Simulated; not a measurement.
# Ca2Cl3Cu, r2SCAN0: a self-consistent calculation at fixed positions

Program: an electronic-structure code (development build), plane waves with its own PAW datasets. The cell is a known structure type with other elements put in, then strained and with its atoms displaced. It was generated, and needn't be a real material.

## Input

Lengths are in Å, energies in eV and positions fractional. Keys for the starting density, mixing and convergence are left out.

```yaml
crystal:
  lattice:
    - [0.022534, -0.01854, 3.705714]
    - [0.011922, -4.319346, 0.021453]
    - [7.119342, 2.14957, -1.821212]
  atoms:
    - { symbol: Ca, position: [0.147638, 0.678906, 0.331332] }
    - { symbol: Ca, position: [0.860788, 0.346782, 0.66778] }
    - { symbol: Cl, position: [0.042746, 0.965333, 0.006551] }
    - { symbol: Cu, position: [0.989661, 0.531645, 0.992297], spin: 1.0 }
    - { symbol: Cl, position: [0.347564, 0.828052, 0.683185] }
    - { symbol: Cl, position: [0.673544, 0.158302, 0.329231] }
kpoints:
  mp_grid: { grid: [3, 3, 2], shift: [0, 0, 0] }
magnetization:
  spin_polarized: true
scf:
  occupations: { method: cold, width: 0.0414 }
hamiltonian:
  pseudopotentials: { kind: paw }
  xc: r2scan0
basis:
  ecutwfc: 500
```

## Result

The hybrid ran on the mesh above. Its free energy and density were then corrected to a 5×4×3 mesh, by adding the change that an r2SCAN run showed between the two meshes.

- Free energy: -13526.6290 eV per cell, -2254.4382 eV per atom (its zero depends on the PAW datasets)
- Valence electrons: 60
- k-points at the start of the run: 10
- Spin: collinear
- Total spin moment of the cell: about 0.1 μB

Electrons near each atom are the smooth valence density's integral over a sphere (radii in Å: Ca 1.40, Cl 1.28, Cu 1.40). The spheres may overlap, only waves up to 11 Å⁻¹ are summed, and the values aren't ionic charges. The spin moments are the program's own, from other spheres that don't overlap.

| Atom | Electrons | Spin moment, μB |
|---|---|---|
| Ca 1 | 8.63 | 0.01 |
| Ca 2 | 8.70 | 0.01 |
| Cl 3 | 6.72 | 0.00 |
| Cu 4 | 19.33 | 0.00 |
| Cl 5 | 6.36 | 0.00 |
| Cl 6 | 6.38 | 0.00 |

Long-wave Fourier components of the smooth valence density, as its integral over the cell times exp(-iG·r), in electrons:

| h k l | d, Å | Re | Im |
|---|---|---|---|
| 0 0 1 | 7.136 | 10.3 | 0.81 |
| 0 1 0 | 4.140 | -13.4 | 5.08 |
| 0 1 -1 | 4.128 | -12.9 | 6.29 |
| 1 0 0 | 3.597 | 23.2 | -0.01 |
| 1 0 -1 | 3.576 | 19.9 | -0.72 |
| 0 0 2 | 3.568 | 8.31 | 1.51 |
| 0 1 1 | 3.206 | -7.01 | 1.94 |
| 0 1 -2 | 3.189 | -6.55 | 3.54 |
| 1 0 1 | 2.940 | 13.5 | 0.14 |
| 1 0 -2 | 2.906 | 13.5 | -0.64 |
| 1 1 -1 | 2.826 | -27.7 | 3.68 |
| 1 -1 0 | 2.799 | -27.6 | -5.08 |
| 1 1 0 | 2.639 | -4.27 | 1.28 |
| 1 1 -2 | 2.616 | -2.03 | 2.72 |

This state isn't known to be the ground state.
